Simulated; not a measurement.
# TlMnF4, PBE: a self-consistent calculation at fixed positions

Program: an electronic-structure code (development build), plane waves with its own PAW datasets. The cell is a known structure type with other elements put in, at an estimated volume. It was generated, and needn't be a real material.

## Input

Lengths are in Å, energies in eV and positions fractional. Keys for the starting density, mixing and convergence are left out.

```yaml
crystal:
  lattice:
    - [3.56761435, 0.0, 0.0]
    - [0.0, 3.56761435, 0.0]
    - [0.0, 0.0, 6.29520919]
  atoms:
    - { symbol: Tl, position: [0.0, 0.0, 0.0] }
    - { symbol: Mn, position: [0.5, 0.5, 0.5] }
    - { symbol: F, position: [0.5, 0.0, 0.5] }
    - { symbol: F, position: [0.0, 0.5, 0.5] }
    - { symbol: F, position: [0.5, 0.5, 0.215] }
    - { symbol: F, position: [0.5, 0.5, 0.785] }
kpoints:
  mp_grid: { grid: [5, 5, 3], shift: [0.5, 0.5, 0.5] }
magnetization:
  spin_polarized: false
scf:
  occupations: { method: fermi_dirac }
  lower_state_search: "off"
hamiltonian:
  pseudopotentials: { kind: paw }
  xc: pbe
basis:
  ecutwfc: 420
```

## Result

- Free energy: -18576.5891 eV per cell, -3096.0982 eV per atom (its zero depends on the PAW datasets)
- Energy extrapolated to zero smearing: -18576.4969 eV per cell
- Valence electrons: 56
- k-points at the start of the run: 12
- Spin: not polarised

Electrons near each atom are the smooth valence density's integral over a sphere (radii in Å: Tl 1.40, Mn 1.40, F 0.96). The spheres may overlap, only waves up to 11 Å⁻¹ are summed, and the values aren't ionic charges.

| Atom | Electrons |
|---|---|
| Tl 1 | 11.11 |
| Mn 2 | 17.10 |
| F 3 | 6.84 |
| F 4 | 6.84 |
| F 5 | 6.74 |
| F 6 | 6.74 |

Long-wave Fourier components of the smooth valence density, as the integral over the cell of the density times exp(-iG·r), in electrons:

| h k l | d, Å | Re | Im |
|---|---|---|---|
| 0 0 1 | 6.295 | -12.9 | 0.00 |
| 0 1 0 | 3.568 | -15.0 | 0.00 |
| 1 0 0 | 3.568 | -15.0 | 0.00 |
| 0 0 2 | 3.148 | 18.8 | 0.00 |
| 0 1 1 | 3.104 | 15.2 | 0.00 |
| 0 1 -1 | 3.104 | 15.2 | 0.00 |
| 1 0 1 | 3.104 | 15.2 | 0.00 |
| 1 0 -1 | 3.104 | 15.2 | 0.00 |
| 1 1 0 | 2.523 | 14.8 | 0.00 |
| 1 -1 0 | 2.523 | 14.8 | 0.00 |
| 0 1 2 | 2.360 | 4.92 | 0.00 |
| 0 1 -2 | 2.360 | 4.92 | 0.00 |
| 1 0 2 | 2.360 | 4.92 | 0.00 |
| 1 0 -2 | 2.360 | 4.92 | 0.00 |

This state isn't known to be the ground state. Spin polarisation was switched off, and a magnetic state may lie much lower.
